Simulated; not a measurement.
# TmRh2Ge2, PBE: a self-consistent calculation at fixed positions

Program: an electronic-structure code (development build), plane waves with its own PAW datasets. The cell matches entry 1538023 of the Crystallography Open Database, at 1.032 times its volume per atom.

## Input

Lengths are in Å, energies in eV and positions fractional. Keys for the starting density, mixing and convergence are left out.

```yaml
crystal:
  lattice:
    - [0.0, 4.105823, 0.0]
    - [4.105823, 0.0, 0.0]
    - [2.052911, 2.052911, -5.117878]
  atoms:
    - { symbol: Tm, position: [0.0, 0.0, 0.0] }
    - { symbol: Rh, position: [0.75, 0.25, 0.5] }
    - { symbol: Rh, position: [0.25, 0.75, 0.5] }
    - { symbol: Ge, position: [0.375, 0.375, 0.25] }
    - { symbol: Ge, position: [0.625, 0.625, 0.75] }
kpoints:
  mp_grid: { grid: [5, 5, 4], shift: [0.0, 0.0, 0.5] }
magnetization:
  spin_polarized: false
scf:
  occupations: { method: fermi_dirac }
  lower_state_search: "off"
hamiltonian:
  pseudopotentials: { kind: paw }
  xc: pbe
basis:
  ecutwfc: 420
```

## Result

- Free energy: -34311.2986 eV per cell, -6862.2597 eV per atom (its zero depends on the PAW datasets)
- Energy extrapolated to zero smearing: -34311.0924 eV per cell
- Valence electrons: 85
- k-points at the start of the run: 30
- Spin: not polarised

Electrons near each atom are the smooth valence density's integral over a sphere (radii in Å: Tm 1.40, Rh 1.40, Ge 1.40). The spheres may overlap, only waves up to 11 Å⁻¹ are summed, and the values aren't ionic charges.

| Atom | Electrons |
|---|---|
| Tm 1 | 20.91 |
| Rh 2 | 16.51 |
| Rh 3 | 16.51 |
| Ge 4 | 13.50 |
| Ge 5 | 13.50 |

Long-wave Fourier components of the smooth valence density, as its integral over the cell times exp(-iG·r), in electrons:

| h k l | d, Å | Re | Im |
|---|---|---|---|
| 0 0 1 | 5.118 | -9.09 | 0.00 |
| 0 1 0 | 3.811 | 2.36 | 0.00 |
| 0 1 1 | 3.811 | 2.36 | 0.00 |
| 1 0 0 | 3.811 | 2.36 | 0.00 |
| 1 0 1 | 3.811 | 2.36 | 0.00 |
| 1 1 1 | 2.903 | 13.6 | 0.00 |
| 1 -1 0 | 2.903 | 13.6 | 0.00 |
| 0 1 -1 | 2.624 | 27.1 | 0.00 |
| 1 0 2 | 2.624 | 27.1 | 0.00 |
| 0 1 2 | 2.624 | 27.1 | 0.00 |
| 1 0 -1 | 2.624 | 27.1 | 0.00 |
| 0 0 2 | 2.559 | 14.9 | 0.00 |
| 1 1 2 | 2.525 | 32.2 | 0.00 |
| 1 -1 1 | 2.525 | 32.2 | 0.00 |

This state isn't known to be the ground state.
